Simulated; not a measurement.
# Sr2Au2Bi2, PBEsol: a self-consistent calculation at fixed positions

Program: an electronic-structure code (development build), plane waves with its own PAW datasets. The cell is disordered. It was generated, and needn't be a real material.

## Input

Lengths are in Å, energies in eV and positions fractional. Keys for the starting density, mixing and convergence are left out.

```yaml
crystal:
  lattice:
    - [6.255738, 0.110504, 0.264401]
    - [0.664685, 4.32374, 0.548435]
    - [-0.319579, -1.012238, 6.430497]
  atoms:
    - { symbol: Sr, position: [0.725147, 0.295892, 0.966671] }
    - { symbol: Sr, position: [0.391891, 0.86873, 0.681733] }
    - { symbol: Au, position: [0.684273, 0.267797, 0.45056] }
    - { symbol: Au, position: [0.43229, 0.905058, 0.200015] }
    - { symbol: Bi, position: [0.204392, 0.453526, 0.014774] }
    - { symbol: Bi, position: [0.91088, 0.720913, 0.63958] }
kpoints:
  mp_grid: { grid: [3, 4, 3], shift: [0.5, 0.5, 0.0] }
magnetization:
  spin_polarized: false
scf:
  occupations: { method: fermi_dirac }
  lower_state_search: "off"
hamiltonian:
  pseudopotentials: { kind: paw }
  xc: pbesol
basis:
  ecutwfc: 420
```

## Result

- Free energy: -57484.8207 eV per cell, -9580.8035 eV per atom (its zero depends on the PAW datasets)
- Energy extrapolated to zero smearing: -57484.7937 eV per cell
- Valence electrons: 88
- k-points at the start of the run: 18
- Spin: not polarised

Electrons near each atom are the smooth valence density's integral over a sphere (radii in Å: Sr 1.40, Au 1.40, Bi 1.40). The spheres may overlap, only waves up to 11 Å⁻¹ are summed, and the values aren't ionic charges.

| Atom | Electrons |
|---|---|
| Sr 1 | 8.12 |
| Sr 2 | 8.12 |
| Au 3 | 17.80 |
| Au 4 | 17.81 |
| Bi 5 | 12.97 |
| Bi 6 | 12.98 |

Long-wave Fourier components of the smooth valence density, as the integral over the cell of the density times exp(-iG·r), in electrons:

| h k l | d, Å | Re | Im |
|---|---|---|---|
| 0 0 1 | 6.513 | -1.82 | -3.66 |
| 1 0 0 | 6.168 | -15.2 | 5.91 |
| 1 0 -1 | 4.487 | 4.54 | -38.1 |
| 1 0 1 | 4.470 | -4.98 | -4.32 |
| 0 1 0 | 4.339 | 0.90 | -0.37 |
| 1 1 0 | 3.879 | -0.67 | 1.22 |
| 0 1 -1 | 3.672 | 0.74 | 6.97 |
| 0 1 1 | 3.553 | -12.9 | -7.89 |
| 1 1 -1 | 3.384 | -0.85 | -1.60 |
| 1 -1 0 | 3.291 | -29.8 | -5.02 |
| 1 1 1 | 3.283 | -18.0 | -3.04 |
| 0 0 2 | 3.256 | 8.20 | -11.8 |
| 2 0 0 | 3.084 | -6.93 | 6.20 |
| 1 -1 1 | 2.968 | 8.27 | 27.5 |

This state isn't known to be the ground state.
